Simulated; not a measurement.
# Cl4Au4, r2SCAN: a self-consistent calculation at fixed positions

Program: an electronic-structure code (development build), plane waves with its own PAW datasets. The cell is a known structure type with other elements put in, at an estimated volume. It was generated, and needn't be a real material.

## Input

Lengths are in Å, energies in eV and positions fractional. Keys for the starting density, mixing and convergence are left out.

```yaml
crystal:
  lattice:
    - [4.1872, 0.0, 0.0]
    - [0.0, 4.1872, 0.0]
    - [0.0, 0.0, 11.838392]
  atoms:
    - { symbol: Cl, position: [0.25, 0.25, 0.157] }
    - { symbol: Cl, position: [0.25, 0.25, 0.657] }
    - { symbol: Cl, position: [0.75, 0.75, 0.343] }
    - { symbol: Cl, position: [0.75, 0.75, 0.843] }
    - { symbol: Au, position: [0.0, 0.0, 0.0] }
    - { symbol: Au, position: [0.5, 0.0, 0.5] }
    - { symbol: Au, position: [0.5, 0.5, 0.0] }
    - { symbol: Au, position: [0.0, 0.5, 0.5] }
kpoints:
  mp_grid: { grid: [4, 4, 2], shift: [0.5, 0.5, 0.5] }
magnetization:
  spin_polarized: false
scf:
  occupations: { method: methfessel_paxton, width: 0.1806 }
  lower_state_search: "off"
hamiltonian:
  pseudopotentials: { kind: paw }
  xc: r2scan
basis:
  ecutwfc: 500
```

## Result

- Free energy: -56990.5155 eV per cell, -7123.8144 eV per atom (its zero depends on the PAW datasets)
- Energy extrapolated to zero smearing: -56990.5155 eV per cell
- Valence electrons: 104
- k-points at the start of the run: 3
- Spin: not polarised

Electrons near each atom are the smooth valence density's integral over a sphere (radii in Å: Cl 1.28, Au 1.40). The spheres may overlap, only waves up to 11 Å⁻¹ are summed, and the values aren't ionic charges.

| Atom | Electrons |
|---|---|
| Cl 1 | 6.24 |
| Cl 2 | 6.24 |
| Cl 3 | 6.24 |
| Cl 4 | 6.24 |
| Au 5 | 17.82 |
| Au 6 | 17.82 |
| Au 7 | 17.82 |
| Au 8 | 17.82 |

Long-wave Fourier components of the smooth valence density, as its integral over the cell times exp(-iG·r), in electrons:

| h k l | d, Å | Re | Im |
|---|---|---|---|
| 0 0 2 | 5.919 | 57.0 | 0.00 |
| 0 1 2 | 3.418 | -14.8 | 0.00 |
| 0 1 -2 | 3.418 | 14.8 | 0.00 |
| 1 0 2 | 3.418 | -14.8 | 0.00 |
| 1 0 -2 | 3.418 | 14.8 | 0.00 |
| 1 1 0 | 2.961 | -13.3 | 0.00 |
| 1 -1 0 | 2.961 | 13.3 | 0.00 |
| 0 0 4 | 2.960 | 36.9 | 0.00 |
| 1 1 1 | 2.872 | 44.9 | 0.00 |
| 1 1 -1 | 2.872 | 44.9 | 0.00 |
| 1 -1 1 | 2.872 | 44.9 | 0.00 |
| 1 -1 -1 | 2.872 | 44.9 | 0.00 |
| 1 1 2 | 2.648 | 4.42 | 0.00 |
| 1 1 -2 | 2.648 | 4.42 | 0.00 |

This state isn't known to be the ground state.
